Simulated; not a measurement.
# Sr6O18Ti6, a composed functional: a self-consistent calculation at fixed positions

Program: an electronic-structure code (development build), plane waves with its own PAW datasets. The cell is a slab in vacuum. It was generated, and needn't be a real material.

## Input

Lengths are in Å, energies in eV and positions fractional. Keys for the starting density, mixing and convergence are left out.

```yaml
crystal:
  lattice:
    - [5.609032, 0.0, 0.0]
    - [2.740362, -4.943978, 0.0]
    - [0.0, 0.0, 27.703576]
  atoms:
    - { symbol: Sr, position: [0.061986, 0.991842, 0.100373] }
    - { symbol: Sr, position: [0.726108, 0.688086, 0.262375] }
    - { symbol: Sr, position: [0.449335, 0.320973, 0.427592] }
    - { symbol: Sr, position: [0.700587, 0.692731, 0.027353] }
    - { symbol: Sr, position: [0.412853, 0.302297, 0.183555] }
    - { symbol: Sr, position: [0.086488, 0.977278, 0.346833] }
    - { symbol: O, position: [0.705923, 0.174007, 0.020973] }
    - { symbol: O, position: [0.406362, 0.874243, 0.178169] }
    - { symbol: O, position: [0.116798, 0.502839, 0.349461] }
    - { symbol: O, position: [0.075611, 0.484356, 0.098989] }
    - { symbol: O, position: [0.768823, 0.174999, 0.269609] }
    - { symbol: O, position: [0.474592, 0.813649, 0.429338] }
    - { symbol: Ti, position: [0.747279, 0.708799, 0.142364], spin: 1.0 }
    - { symbol: Ti, position: [0.443955, 0.335586, 0.306619], spin: -1.0 }
    - { symbol: Ti, position: [0.134018, 0.950972, 0.463943], spin: 1.0 }
    - { symbol: Ti, position: [0.37634, 0.390322, 0.070348], spin: -1.0 }
    - { symbol: Ti, position: [0.077211, 0.977293, 0.230936], spin: 1.0 }
    - { symbol: Ti, position: [0.765613, 0.622786, 0.392671], spin: -1.0 }
    - { symbol: O, position: [0.580988, 0.992223, 0.097988] }
    - { symbol: O, position: [0.259732, 0.668192, 0.263277] }
    - { symbol: O, position: [0.9609, 0.33743, 0.431305] }
    - { symbol: O, position: [0.194956, 0.21703, 0.018803] }
    - { symbol: O, position: [0.91272, 0.81524, 0.182129] }
    - { symbol: O, position: [0.618438, 0.475541, 0.346412] }
    - { symbol: O, position: [0.179605, 0.676649, 0.018426] }
    - { symbol: O, position: [0.909089, 0.359179, 0.182118] }
    - { symbol: O, position: [0.639335, 0.967864, 0.353448] }
    - { symbol: O, position: [0.521593, 0.552333, 0.104715] }
    - { symbol: O, position: [0.312823, 0.145274, 0.270938] }
    - { symbol: O, position: [0.933435, 0.803648, 0.427724] }
kpoints:
  mp_grid: { grid: [4, 4, 1], shift: [0.5, 0.5, 0.0] }
magnetization:
  spin_polarized: true
scf:
  occupations: { method: fermi_dirac, width: 0.0642 }
hamiltonian:
  pseudopotentials: { kind: paw }
  xc: { exchange: r2scan, correlation: pbesol }
basis:
  ecutwfc: 500
```

## Result

- Free energy: -46716.6753 eV per cell, -1557.2225 eV per atom (its zero depends on the PAW datasets)
- Energy extrapolated to zero smearing: -46716.6521 eV per cell
- Valence electrons: 240
- k-points at the start of the run: 8
- Spin: collinear

Electrons near each atom are the smooth valence density's integral over a sphere (radii in Å: Sr 1.40, O 0.95, Ti 1.40). The spheres may overlap, only waves up to 11 Å⁻¹ are summed, and the values aren't ionic charges. The spin moments are the program's own, from other spheres that don't overlap.

| Atom | Electrons | Spin moment, μB |
|---|---|---|
| Sr 1 | 8.02 | 0.00 |
| Sr 2 | 8.03 | 0.00 |
| Sr 3 | 8.00 | 0.01 |
| Sr 4 | 8.00 | 0.01 |
| Sr 5 | 8.04 | 0.00 |
| Sr 6 | 8.04 | 0.00 |
| O 7 | 5.43 | -0.78 |
| O 8 | 5.75 | -0.01 |
| O 9 | 5.73 | -0.01 |
| O 10 | 5.89 | 0.00 |
| O 11 | 5.83 | -0.01 |
| O 12 | 5.83 | -0.02 |
| Ti 13 | 12.32 | 0.01 |
| Ti 14 | 11.99 | 0.04 |
| Ti 15 | 11.12 | 0.88 |
| Ti 16 | 12.43 | 0.05 |
| Ti 17 | 11.64 | 0.11 |
| Ti 18 | 12.47 | 0.06 |
| O 19 | 5.80 | -0.01 |
| O 20 | 5.82 | -0.01 |
| O 21 | 5.77 | 0.00 |
| O 22 | 5.40 | -0.89 |
| O 23 | 5.85 | 0.00 |
| O 24 | 5.83 | 0.00 |
| O 25 | 5.52 | -0.42 |
| O 26 | 5.68 | 0.00 |
| O 27 | 5.71 | -0.01 |
| O 28 | 5.83 | -0.01 |
| O 29 | 5.76 | 0.00 |
| O 30 | 5.74 | -0.05 |

Long-wave Fourier components of the smooth valence density, as its integral over the cell times exp(-iG·r), in electrons:

| h k l | d, Å | Re | Im |
|---|---|---|---|
| 0 0 1 | 27.704 | 12.3 | -155 |
| 0 0 2 | 13.852 | -4.03 | -0.56 |
| 0 0 3 | 9.235 | 12.6 | -53.6 |
| 0 0 4 | 6.926 | -9.16 | -2.03 |
| 0 0 5 | 5.541 | 10.6 | -28.6 |
| 0 1 0 | 4.944 | -2.02 | 9.72 |
| 1 0 0 | 4.906 | -1.49 | -0.43 |
| 0 1 1 | 4.867 | -2.11 | -2.01 |
| 0 1 -1 | 4.867 | -13.3 | -3.60 |
| 1 1 0 | 4.851 | -2.84 | 6.32 |
| 1 0 1 | 4.831 | -4.92 | 1.98 |
| 1 0 -1 | 4.831 | -10.5 | -4.42 |
| 1 1 1 | 4.779 | -3.91 | 13.5 |
| 1 1 -1 | 4.779 | -13.4 | 9.25 |

This state isn't known to be the ground state.
